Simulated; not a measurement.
# Mo2P2O10, a composed functional: a self-consistent calculation at fixed positions

Program: an electronic-structure code (development build), plane waves with its own PAW datasets. The cell is disordered. It was generated, and needn't be a real material.

## Input

Lengths are in Å, energies in eV and positions fractional. Keys for the starting density, mixing and convergence are left out.

```yaml
crystal:
  lattice:
    - [5.520221, 0.078319, 0.146925]
    - [1.341354, 5.080324, 0.008666]
    - [0.135676, 0.015702, 6.468015]
  atoms:
    - { symbol: Mo, position: [0.919943, 0.882975, 0.048016] }
    - { symbol: Mo, position: [0.155313, 0.311024, 0.279966] }
    - { symbol: P, position: [0.454829, 0.745055, 0.942619] }
    - { symbol: P, position: [0.209205, 0.53264, 0.689292] }
    - { symbol: O, position: [0.86567, 0.450192, 0.867174] }
    - { symbol: O, position: [0.492478, 0.849436, 0.280111] }
    - { symbol: O, position: [0.816453, 0.729657, 0.414444] }
    - { symbol: O, position: [0.407899, 0.94346, 0.579433] }
    - { symbol: O, position: [0.574339, 0.33341, 0.079204] }
    - { symbol: O, position: [0.469577, 0.156285, 0.825839] }
    - { symbol: O, position: [0.809007, 0.15371, 0.699598] }
    - { symbol: O, position: [0.713018, 0.129075, 0.406603] }
    - { symbol: O, position: [0.743476, 0.794513, 0.701201] }
    - { symbol: O, position: [0.132135, 0.847284, 0.432327] }
kpoints:
  mp_grid: { grid: [4, 4, 3], shift: [0.5, 0.0, 0.5] }
magnetization:
  spin_polarized: false
scf:
  occupations: { method: fermi_dirac, width: 0.0899 }
  lower_state_search: "off"
hamiltonian:
  pseudopotentials: { kind: paw }
  xc: { exchange: { rpbe: 0.79, slater: 0.21 }, correlation: vwn5 }
basis:
  ecutwfc: 420
```

## Result

- Free energy: -17160.4362 eV per cell, -1225.7454 eV per atom (its zero depends on the PAW datasets)
- Energy extrapolated to zero smearing: -17160.2318 eV per cell
- Valence electrons: 98
- k-points at the start of the run: 24
- Spin: not polarised

Electrons near each atom are the smooth valence density's integral over a sphere (radii in Å: Mo 1.40, P 1.39, O 0.95). The spheres may overlap, only waves up to 11 Å⁻¹ are summed, and the values aren't ionic charges.

| Atom | Electrons |
|---|---|
| Mo 1 | 11.95 |
| Mo 2 | 11.84 |
| P 3 | 4.04 |
| P 4 | 3.89 |
| O 5 | 5.33 |
| O 6 | 5.31 |
| O 7 | 5.28 |
| O 8 | 5.26 |
| O 9 | 5.34 |
| O 10 | 5.31 |
| O 11 | 5.22 |
| O 12 | 5.24 |
| O 13 | 5.32 |
| O 14 | 5.32 |

Long-wave Fourier components of the smooth valence density, as its integral over the cell times exp(-iG·r), in electrons:

| h k l | d, Å | Re | Im |
|---|---|---|---|
| 0 0 1 | 6.462 | -1.38 | -4.36 |
| 1 0 0 | 5.314 | 3.37 | 10.7 |
| 0 1 0 | 5.061 | 14.5 | 3.13 |
| 1 1 0 | 4.285 | -9.81 | 9.55 |
| 1 0 1 | 4.202 | -8.55 | -0.01 |
| 1 0 -1 | 4.013 | 9.95 | 10.1 |
| 0 1 -1 | 3.991 | -5.93 | -3.80 |
| 0 1 1 | 3.978 | -7.39 | -4.28 |
| 1 1 1 | 3.630 | 5.97 | 6.44 |
| 1 1 -1 | 3.515 | 6.14 | 3.33 |
| 1 -1 0 | 3.254 | -0.84 | 0.41 |
| 0 0 2 | 3.231 | -3.51 | 6.82 |
| 1 -1 1 | 2.943 | 11.6 | -14.8 |
| 1 -1 -1 | 2.871 | 2.98 | 1.96 |

This state isn't known to be the ground state.
